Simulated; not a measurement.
# OCH, r2SCAN: a self-consistent calculation at fixed positions

Program: an electronic-structure code (development build), plane waves with its own PAW datasets. The system is an isolated atom, molecule or cluster in a periodic box.

## Input

Lengths are in Å, energies in eV and positions fractional. Keys for the starting density, mixing and convergence are left out.

```yaml
crystal:
  lattice:
    - [10.369003, 0.0, 0.0]
    - [0.0, 11.495299, 0.0]
    - [0.0, 0.0, 10.142884]
  atoms:
    - { symbol: O, position: [0.490811984, 0.416486181, 0.486359965] }
    - { symbol: C, position: [0.462880604, 0.517821387, 0.504404642], spin: 1.0 }
    - { symbol: H, position: [0.537119396, 0.583513819, 0.513640035] }
kpoints:
  mp_grid: { grid: [1, 1, 1], shift: [0.0, 0.0, 0.0] }
magnetization:
  spin_polarized: true
scf:
  occupations: { method: fermi_dirac }
hamiltonian:
  pseudopotentials: { kind: paw }
  xc: r2scan
basis:
  ecutwfc: 500
```

## Result

- Free energy: -833.0072 eV per cell, -277.6691 eV per atom (its zero depends on the PAW datasets)
- Energy extrapolated to zero smearing: -833.0072 eV per cell
- Valence electrons: 11
- k-points at the start of the run: 1
- Spin: collinear
- Total spin moment of the cell: about 1.0 μB

Electrons near each atom are the smooth valence density's integral over a sphere (radii in Å: O 0.95, C 1.06, H 0.66). The spheres may overlap, only waves up to 11 Å⁻¹ are summed, and the values aren't ionic charges. The spin moments are the program's own, from other spheres that don't overlap.

| Atom | Electrons | Spin moment, μB |
|---|---|---|
| O 1 | 5.87 | 0.17 |
| C 2 | 4.68 | 0.11 |
| H 3 | 0.86 | 0.07 |

Long-wave Fourier components of the smooth valence density, as its integral over the cell times exp(-iG·r), in electrons:

| h k l | d, Å | Re | Im |
|---|---|---|---|
| 0 1 0 | 11.495 | -9.69 | -2.18 |
| 1 0 0 | 10.369 | -10.4 | -1.06 |
| 0 0 1 | 10.143 | -10.6 | -0.34 |
| 1 1 0 | 7.699 | 9.02 | 3.13 |
| 1 -1 0 | 7.699 | 9.32 | -1.15 |
| 0 1 1 | 7.606 | 8.99 | 2.38 |
| 0 1 -1 | 7.606 | 9.60 | 1.83 |
| 1 0 1 | 7.251 | 9.99 | 1.34 |
| 1 0 -1 | 7.251 | 10.0 | 0.68 |
| 1 1 1 | 6.133 | -8.36 | -3.27 |
| 1 1 -1 | 6.133 | -8.97 | -2.75 |
| 1 -1 1 | 6.133 | -9.24 | 0.85 |
| 1 -1 -1 | 6.133 | -8.67 | 1.41 |
| 0 2 0 | 5.748 | 6.38 | 3.42 |

This state isn't known to be the ground state.
